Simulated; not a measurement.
# N8, HSE06: a self-consistent calculation at fixed positions

Program: an electronic-structure code (development build), plane waves with its own PAW datasets. The cell is strained, with displaced atoms. It was generated, and needn't be a real material.

## Input

Lengths are in Å, energies in eV and positions fractional. Keys for the starting density, mixing and convergence are left out.

```yaml
crystal:
  lattice:
    - [5.79538995, -0.01270457, -0.00773213]
    - [-0.01270457, 5.82349405, -0.03081905]
    - [-0.00773213, -0.03081905, 5.78831113]
  atoms:
    - { symbol: "N", position: [0.05056738, 0.05391703, 0.05406523] }
    - { symbol: "N", position: [0.45454857, 0.94433391, 0.55038557] }
    - { symbol: "N", position: [0.55398535, 0.44699962, 0.94584116] }
    - { symbol: "N", position: [0.94442802, 0.55674013, 0.44432762] }
    - { symbol: "N", position: [0.94820514, 0.94973911, 0.95118971] }
    - { symbol: "N", position: [0.55357235, 0.05627583, 0.44564335] }
    - { symbol: "N", position: [0.4440726, 0.55535998, 0.05315793] }
    - { symbol: "N", position: [0.05311461, 0.44784008, 0.55867468] }
kpoints:
  mp_grid: { grid: [2, 2, 2], shift: [0, 0, 0] }
magnetization:
  spin_polarized: false
scf:
  occupations: { method: fermi_dirac, width: 0.0112 }
hamiltonian:
  pseudopotentials: { kind: paw }
  xc: hse06
basis:
  ecutwfc: 420
```

## Result

The hybrid ran on the mesh above. Its free energy and density were then corrected to a 3×3×3 mesh, by adding the change that a PBE run showed between the two meshes.

- Free energy: -3070.3789 eV per cell, -383.7974 eV per atom (its zero depends on the PAW datasets)
- Valence electrons: 40
- k-points at the start of the run: 8
- Spin: not polarised

Electrons near each atom are the smooth valence density's integral over a sphere (radii in Å: N 1.02). The spheres may overlap, only waves up to 11 Å⁻¹ are summed, and the values aren't ionic charges.

| Atom | Electrons |
|---|---|
| N 1 | 5.81 |
| N 2 | 5.68 |
| N 3 | 5.57 |
| N 4 | 5.47 |
| N 5 | 5.81 |
| N 6 | 5.68 |
| N 7 | 5.57 |
| N 8 | 5.47 |

Long-wave Fourier components of the smooth valence density, as its integral over the cell times exp(-iG·r), in electrons:

| h k l | d, Å | Re | Im |
|---|---|---|---|
| 0 1 0 | 5.823 | 0.03 | 0.07 |
| 1 0 0 | 5.795 | -0.02 | 0.26 |
| 0 0 1 | 5.788 | 0.10 | -0.14 |
| 0 1 -1 | 4.127 | -0.07 | 0.18 |
| 1 -1 0 | 4.117 | 0.02 | 0.26 |
| 1 0 -1 | 4.101 | 0.26 | -0.23 |
| 1 1 0 | 4.099 | 0.09 | 0.16 |
| 1 0 1 | 4.090 | 0.30 | -0.24 |
| 0 1 1 | 4.083 | 0.11 | -0.42 |
| 1 -1 1 | 3.364 | 23.3 | 0.07 |
| 1 1 -1 | 3.360 | 23.6 | -0.10 |
| 1 -1 -1 | 3.346 | 23.6 | 0.21 |
| 1 1 1 | 3.330 | 23.6 | -0.28 |
| 0 2 0 | 2.912 | 19.4 | -0.34 |

This state isn't known to be the ground state.
